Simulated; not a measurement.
# Ca2Nb2Bi4, PBE: a self-consistent calculation at fixed positions

Program: an electronic-structure code (development build), plane waves with its own PAW datasets. The cell is a known structure type with other elements put in, at an estimated volume. It was generated, and needn't be a real material.

## Input

Lengths are in Å, energies in eV and positions fractional. Keys for the starting density, mixing and convergence are left out.

```yaml
crystal:
  lattice:
    - [4.497626, 0.0, 0.0]
    - [0.0, 4.497626, 0.0]
    - [0.0, 0.0, 11.074156]
  atoms:
    - { symbol: Ca, position: [0.0, 0.5, 0.724] }
    - { symbol: Ca, position: [0.5, 0.0, 0.276] }
    - { symbol: Nb, position: [0.0, 0.0, 0.0] }
    - { symbol: Nb, position: [0.5, 0.5, 0.0] }
    - { symbol: Bi, position: [0.0, 0.0, 0.5] }
    - { symbol: Bi, position: [0.5, 0.5, 0.5] }
    - { symbol: Bi, position: [0.0, 0.5, 0.1615] }
    - { symbol: Bi, position: [0.5, 0.0, 0.8385] }
kpoints:
  mp_grid: { grid: [4, 4, 2], shift: [0.0, 0.0, 0.5] }
magnetization:
  spin_polarized: false
scf:
  occupations: { method: fermi_dirac }
  lower_state_search: "off"
hamiltonian:
  pseudopotentials: { kind: paw }
  xc: pbe
basis:
  ecutwfc: 420
```

## Result

- Free energy: -62326.4347 eV per cell, -7790.8043 eV per atom (its zero depends on the PAW datasets)
- Energy extrapolated to zero smearing: -62326.3418 eV per cell
- Valence electrons: 106
- k-points at the start of the run: 6
- Spin: not polarised

Electrons near each atom are the smooth valence density's integral over a sphere (radii in Å: Ca 1.40, Nb 1.40, Bi 1.40). The spheres may overlap, only waves up to 11 Å⁻¹ are summed, and the values aren't ionic charges.

| Atom | Electrons |
|---|---|
| Ca 1 | 8.41 |
| Ca 2 | 8.41 |
| Nb 3 | 11.23 |
| Nb 4 | 11.23 |
| Bi 5 | 12.90 |
| Bi 6 | 12.90 |
| Bi 7 | 13.08 |
| Bi 8 | 13.08 |

Long-wave Fourier components of the smooth valence density, as its integral over the cell times exp(-iG·r), in electrons:

| h k l | d, Å | Re | Im |
|---|---|---|---|
| 0 0 1 | 11.074 | 8.13 | 0.00 |
| 0 0 2 | 5.537 | 19.4 | 0.00 |
| 0 1 1 | 4.167 | 0.00 | 4.01 |
| 0 1 -1 | 4.167 | 0.00 | -4.01 |
| 1 0 1 | 4.167 | 0.00 | -4.01 |
| 1 0 -1 | 4.167 | 0.00 | 4.01 |
| 0 0 3 | 3.691 | -15.5 | 0.00 |
| 0 1 2 | 3.491 | 0.00 | 20.4 |
| 0 1 -2 | 3.491 | 0.00 | -20.4 |
| 1 0 2 | 3.491 | 0.00 | -20.4 |
| 1 0 -2 | 3.491 | 0.00 | 20.4 |
| 1 1 0 | 3.180 | 2.58 | 0.00 |
| 1 -1 0 | 3.180 | 2.58 | 0.00 |
| 1 1 1 | 3.057 | -9.11 | 0.00 |

This state isn't known to be the ground state.
